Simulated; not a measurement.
# Pd2Cu2Se10Rb2, a composed functional: a self-consistent calculation at fixed positions

Program: an electronic-structure code (development build), plane waves with its own PAW datasets. The cell is strained, with displaced atoms. It was generated, and needn't be a real material.

## Input

Lengths are in Å, energies in eV and positions fractional. Keys for the starting density, mixing and convergence are left out.

```yaml
crystal:
  lattice:
    - [6.139475, 0.012413, -0.01839]
    - [0.014426, 7.168161, -0.02698]
    - [-1.903838, -0.036421, 8.625909]
  atoms:
    - { symbol: Pd, position: [0.492084, 0.021011, 0.479382] }
    - { symbol: Pd, position: [0.467056, 0.528971, 0.489865] }
    - { symbol: Cu, position: [0.100408, 0.267325, 0.597788] }
    - { symbol: Cu, position: [0.930244, 0.764855, 0.399996] }
    - { symbol: Se, position: [0.74397, 0.256416, 0.631377] }
    - { symbol: Se, position: [0.298124, 0.7512, 0.352192] }
    - { symbol: Se, position: [0.718126, 0.24413, 0.905607] }
    - { symbol: Se, position: [0.297838, 0.731522, 0.117924] }
    - { symbol: Se, position: [0.048761, 0.76113, 0.671566] }
    - { symbol: Se, position: [0.994908, 0.225375, 0.338858] }
    - { symbol: Se, position: [0.255106, 0.986421, 0.701315] }
    - { symbol: Se, position: [0.691271, 0.503045, 0.314898] }
    - { symbol: Se, position: [0.673797, 0.007993, 0.269596] }
    - { symbol: Se, position: [0.325732, 0.522072, 0.714477] }
    - { symbol: Rb, position: [0.25143, 0.247047, 0.06118] }
    - { symbol: Rb, position: [0.756145, 0.739404, 0.958374] }
kpoints:
  mp_grid: { grid: [3, 3, 2], shift: [0.5, 0.0, 0.0] }
magnetization:
  spin_polarized: false
scf:
  occupations: { method: fermi_dirac }
  lower_state_search: "off"
hamiltonian:
  pseudopotentials: { kind: paw }
  xc: { exchange: r2scan, correlation: pbe }
basis:
  ecutwfc: 500
```

## Result

- Free energy: -88567.3040 eV per cell, -5535.4565 eV per atom (its zero depends on the PAW datasets)
- Energy extrapolated to zero smearing: -88567.2876 eV per cell
- Valence electrons: 252
- k-points at the start of the run: 10
- Spin: not polarised

Electrons near each atom are the smooth valence density's integral over a sphere (radii in Å: Pd 1.40, Cu 1.40, Se 1.40, Rb 1.40). The spheres may overlap, only waves up to 11 Å⁻¹ are summed, and the values aren't ionic charges.

| Atom | Electrons |
|---|---|
| Pd 1 | 17.39 |
| Pd 2 | 17.82 |
| Cu 3 | 18.95 |
| Cu 4 | 18.71 |
| Se 5 | 15.14 |
| Se 6 | 15.91 |
| Se 7 | 14.96 |
| Se 8 | 15.38 |
| Se 9 | 15.53 |
| Se 10 | 15.03 |
| Se 11 | 15.50 |
| Se 12 | 15.15 |
| Se 13 | 15.13 |
| Se 14 | 15.23 |
| Rb 15 | 7.51 |
| Rb 16 | 7.48 |

Long-wave Fourier components of the smooth valence density, as its integral over the cell times exp(-iG·r), in electrons:

| h k l | d, Å | Re | Im |
|---|---|---|---|
| 0 0 1 | 8.620 | -74.8 | -6.36 |
| 0 1 0 | 7.168 | 1.21 | 3.61 |
| 1 0 0 | 5.991 | -4.06 | -10.7 |
| 0 1 -1 | 5.532 | -26.5 | 3.63 |
| 1 0 -1 | 5.517 | -27.1 | -1.58 |
| 0 1 1 | 5.491 | 27.5 | -5.32 |
| 1 1 0 | 4.602 | 37.5 | -2.22 |
| 1 -1 0 | 4.592 | -23.3 | 6.99 |
| 1 0 1 | 4.482 | 15.4 | 17.9 |
| 1 1 -1 | 4.386 | 8.62 | -3.22 |
| 1 -1 -1 | 4.357 | -20.4 | -1.59 |
| 0 0 2 | 4.310 | -7.01 | 3.62 |
| 1 0 -2 | 3.929 | 32.1 | 11.5 |
| 1 -1 1 | 3.804 | 6.92 | 2.43 |

This state isn't known to be the ground state.
